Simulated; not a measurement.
# Rh8Si4, PBE: a self-consistent calculation at fixed positions

Program: an electronic-structure code (development build), plane waves with its own PAW datasets. The cell is a known structure type with other elements put in, then strained and with its atoms displaced. It was generated, and needn't be a real material.

## Input

Lengths are in Å, energies in eV and positions fractional. Keys for the starting density, mixing and convergence are left out.

```yaml
crystal:
  lattice:
    - [5.937297, 0.045368, -0.077795]
    - [0.033315, 4.439651, 0.091883]
    - [-0.106788, 0.171762, 8.072605]
  atoms:
    - { symbol: Rh, position: [0.176184, 0.261488, 0.577076] }
    - { symbol: Rh, position: [0.333021, 0.737936, 0.075949] }
    - { symbol: Rh, position: [0.674879, 0.244502, 0.919876] }
    - { symbol: Rh, position: [0.833646, 0.751976, 0.421758] }
    - { symbol: Rh, position: [0.049557, 0.253863, 0.199401] }
    - { symbol: Rh, position: [0.490497, 0.762824, 0.697317] }
    - { symbol: Rh, position: [0.508327, 0.260333, 0.311135] }
    - { symbol: Rh, position: [0.971278, 0.761709, 0.790107] }
    - { symbol: Si, position: [0.727946, 0.22978, 0.587912] }
    - { symbol: Si, position: [0.772086, 0.734302, 0.104858] }
    - { symbol: Si, position: [0.2364, 0.271876, 0.904075] }
    - { symbol: Si, position: [0.277917, 0.760267, 0.399071] }
kpoints:
  mp_grid: { grid: [3, 4, 3], shift: [0.5, 0.5, 0.5] }
magnetization:
  spin_polarized: false
scf:
  occupations: { method: fermi_dirac, width: 0.1434 }
  lower_state_search: "off"
hamiltonian:
  pseudopotentials: { kind: paw }
  xc: pbe
basis:
  ecutwfc: 420
```

## Result

- Free energy: -53768.1673 eV per cell, -4480.6806 eV per atom (its zero depends on the PAW datasets)
- Energy extrapolated to zero smearing: -53767.7621 eV per cell
- Valence electrons: 152
- k-points at the start of the run: 18
- Spin: not polarised

Electrons near each atom are the smooth valence density's integral over a sphere (radii in Å: Rh 1.40, Si 1.40). The spheres may overlap, only waves up to 11 Å⁻¹ are summed, and the values aren't ionic charges.

| Atom | Electrons |
|---|---|
| Rh 1 | 15.99 |
| Rh 2 | 16.03 |
| Rh 3 | 15.97 |
| Rh 4 | 16.03 |
| Rh 5 | 15.93 |
| Rh 6 | 15.92 |
| Rh 7 | 15.98 |
| Rh 8 | 15.88 |
| Si 9 | 3.15 |
| Si 10 | 3.06 |
| Si 11 | 3.11 |
| Si 12 | 3.13 |

Long-wave Fourier components of the smooth valence density, as its integral over the cell times exp(-iG·r), in electrons:

| h k l | d, Å | Re | Im |
|---|---|---|---|
| 0 0 1 | 8.065 | -2.36 | 0.48 |
| 1 0 0 | 5.935 | -1.23 | -2.09 |
| 1 0 -1 | 4.843 | -0.17 | -0.53 |
| 1 0 1 | 4.720 | -9.98 | -0.24 |
| 0 1 0 | 4.436 | -0.59 | -0.03 |
| 0 0 2 | 4.033 | -9.77 | 0.14 |
| 0 1 1 | 3.958 | -20.6 | 3.14 |
| 0 1 -1 | 3.820 | 19.8 | -3.11 |
| 1 1 0 | 3.581 | -4.34 | 2.99 |
| 1 -1 0 | 3.526 | 4.81 | 1.83 |
| 1 0 -2 | 3.378 | 31.6 | 1.91 |
| 1 1 1 | 3.295 | 29.6 | -1.18 |
| 1 0 2 | 3.295 | -34.2 | -0.69 |
| 1 -1 -1 | 3.292 | -28.2 | 5.16 |

This state isn't known to be the ground state.
